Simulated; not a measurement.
# Hg8I4O4, r2SCAN: a self-consistent calculation at fixed positions

Program: an electronic-structure code (development build), plane waves with its own PAW datasets. The cell matches entry 9015189 of the Crystallography Open Database, at 1.031 times its volume per atom.

## Input

Lengths are in Å, energies in eV and positions fractional. Keys for the starting density, mixing and convergence are left out.

```yaml
crystal:
  lattice:
    - [0.0, 7.052614, 0.0]
    - [8.891789, -3.526307, 0.0]
    - [1.362404, 0.0, -6.631235]
  atoms:
    - { symbol: Hg, position: [0.76004, 0.85326, 0.77805] }
    - { symbol: Hg, position: [0.90678, 0.14674, 0.72195] }
    - { symbol: Hg, position: [0.23996, 0.14674, 0.22195] }
    - { symbol: Hg, position: [0.09322, 0.85326, 0.27805] }
    - { symbol: Hg, position: [0.34078, 0.4898, 0.78933] }
    - { symbol: Hg, position: [0.85098, 0.5102, 0.71067] }
    - { symbol: Hg, position: [0.65922, 0.5102, 0.21067] }
    - { symbol: Hg, position: [0.14902, 0.4898, 0.28933] }
    - { symbol: I, position: [0.4464, 0.22788, 0.67677] }
    - { symbol: I, position: [0.21852, 0.77212, 0.82323] }
    - { symbol: I, position: [0.5536, 0.77212, 0.32323] }
    - { symbol: I, position: [0.78148, 0.22788, 0.17677] }
    - { symbol: O, position: [0.6605, 0.6056, 0.8411] }
    - { symbol: O, position: [0.0549, 0.3944, 0.6589] }
    - { symbol: O, position: [0.3395, 0.3944, 0.1589] }
    - { symbol: O, position: [0.9451, 0.6056, 0.3411] }
kpoints:
  mp_grid: { grid: [3, 2, 3], shift: [0.5, 0.0, 0.5] }
magnetization:
  spin_polarized: false
scf:
  occupations: { method: fermi_dirac }
  lower_state_search: "off"
hamiltonian:
  pseudopotentials: { kind: paw }
  xc: r2scan
basis:
  ecutwfc: 500
```

## Result

- Free energy: -143004.3782 eV per cell, -8937.7736 eV per atom (its zero depends on the PAW datasets)
- Energy extrapolated to zero smearing: -143004.3779 eV per cell
- Valence electrons: 252
- k-points at the start of the run: 10
- Spin: not polarised

Electrons near each atom are the smooth valence density's integral over a sphere (radii in Å: Hg 1.40, I 1.40, O 0.95). The spheres may overlap, only waves up to 11 Å⁻¹ are summed, and the values aren't ionic charges.

| Atom | Electrons |
|---|---|
| Hg 1 | 18.55 |
| Hg 2 | 18.55 |
| Hg 3 | 18.55 |
| Hg 4 | 18.55 |
| Hg 5 | 18.51 |
| Hg 6 | 18.51 |
| Hg 7 | 18.51 |
| Hg 8 | 18.51 |
| I 9 | 15.07 |
| I 10 | 15.07 |
| I 11 | 15.07 |
| I 12 | 15.07 |
| O 13 | 5.60 |
| O 14 | 5.60 |
| O 15 | 5.60 |
| O 16 | 5.60 |

Long-wave Fourier components of the smooth valence density, as its integral over the cell times exp(-iG·r), in electrons:

| h k l | d, Å | Re | Im |
|---|---|---|---|
| 0 1 0 | 8.710 | -38.9 | 0.00 |
| 1 0 0 | 6.537 | 16.0 | 0.00 |
| 1 -1 0 | 6.537 | 16.0 | 0.00 |
| 1 0 1 | 4.842 | -29.7 | 0.00 |
| 1 -1 -1 | 4.842 | 29.7 | 0.00 |
| 1 0 -1 | 4.489 | 12.8 | 0.00 |
| 1 -1 1 | 4.489 | -12.8 | 0.00 |
| 1 1 0 | 4.483 | 4.15 | 0.00 |
| 1 -2 0 | 4.483 | 4.15 | 0.00 |
| 0 2 0 | 4.355 | 0.61 | 0.00 |
| 1 1 1 | 4.014 | -2.79 | 0.00 |
| 1 -2 -1 | 4.014 | 2.79 | 0.00 |
| 2 -1 0 | 3.526 | -35.6 | 0.00 |
| 1 1 -1 | 3.472 | 39.2 | 0.00 |

This state isn't known to be the ground state.
